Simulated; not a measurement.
# B5SiCe3P3, r2SCAN: a self-consistent calculation at fixed positions

Program: an electronic-structure code (development build), plane waves with its own PAW datasets. The cell is a crystal's, with a point defect. It was generated, and needn't be a real material.

## Input

Lengths are in Å, energies in eV and positions fractional. Keys for the starting density, mixing and convergence are left out.

```yaml
crystal:
  lattice:
    - [3.573449, 2.004691, 3.996875]
    - [-3.579593, 2.104452, 3.951539]
    - [0.083324, -4.302021, 4.072326]
  atoms:
    - { symbol: B, position: [0.775312, 0.213827, 0.505614] }
    - { symbol: B, position: [0.504649, 0.781501, 0.223166] }
    - { symbol: B, position: [0.211927, 0.498087, 0.779531] }
    - { symbol: B, position: [0.226182, 0.776798, 0.500728] }
    - { symbol: Si, position: [0.510843, 0.219042, 0.769362] }
    - { symbol: B, position: [0.774377, 0.503089, 0.218678] }
    - { symbol: Ce, position: [0.981818, 0.998045, 0.010258] }
    - { symbol: P, position: [0.996226, 0.001425, 0.5083] }
    - { symbol: P, position: [0.504891, 0.997437, 0.997036] }
    - { symbol: P, position: [0.011269, 0.506898, 0.997884] }
    - { symbol: Ce, position: [0.328302, 0.307897, 0.305962] }
    - { symbol: Ce, position: [0.68744, 0.689348, 0.672868] }
kpoints:
  mp_grid: { grid: [4, 3, 3], shift: [0.0, 0.5, 0.0] }
magnetization:
  spin_polarized: false
scf:
  occupations: { method: cold, width: 0.1759 }
  lower_state_search: standard
hamiltonian:
  pseudopotentials: { kind: paw }
  xc: r2scan
basis:
  ecutwfc: 500
```

## Result

- Free energy: -23462.1987 eV per cell, -1955.1832 eV per atom (its zero depends on the PAW datasets)
- Energy extrapolated to zero smearing: -23462.1763 eV per cell
- Valence electrons: 70
- k-points at the start of the run: 19
- Spin: not polarised

Electrons near each atom are the smooth valence density's integral over a sphere (radii in Å: B 1.15, Si 1.40, Ce 1.40, P 1.39). The spheres may overlap, only waves up to 11 Å⁻¹ are summed, and the values aren't ionic charges.

| Atom | Electrons |
|---|---|
| B 1 | 3.48 |
| B 2 | 3.18 |
| B 3 | 3.43 |
| B 4 | 3.13 |
| Si 5 | 4.83 |
| B 6 | 3.10 |
| Ce 7 | 9.41 |
| P 8 | 5.97 |
| P 9 | 6.13 |
| P 10 | 5.97 |
| Ce 11 | 9.41 |
| Ce 12 | 9.42 |

Long-wave Fourier components of the smooth valence density, as its integral over the cell times exp(-iG·r), in electrons:

| h k l | d, Å | Re | Im |
|---|---|---|---|
| 0 0 1 | 5.690 | 2.27 | -0.21 |
| 0 1 0 | 5.524 | 3.29 | -0.10 |
| 1 0 0 | 5.471 | 1.35 | 1.63 |
| 1 0 1 | 4.407 | -2.68 | 0.24 |
| 0 1 1 | 4.311 | -3.25 | -0.68 |
| 1 1 0 | 4.298 | -3.36 | 2.08 |
| 1 1 1 | 4.005 | -1.23 | 1.07 |
| 0 1 -1 | 3.688 | 10.9 | -0.14 |
| 1 0 -1 | 3.601 | 10.9 | -0.83 |
| 1 -1 0 | 3.575 | 10.4 | 0.45 |
| 1 -1 1 | 3.069 | -3.19 | -0.09 |
| 1 1 -1 | 3.047 | -2.39 | 1.26 |
| 1 -1 -1 | 2.987 | -1.19 | 1.43 |
| 0 0 2 | 2.845 | 1.57 | -1.63 |

This state isn't known to be the ground state.
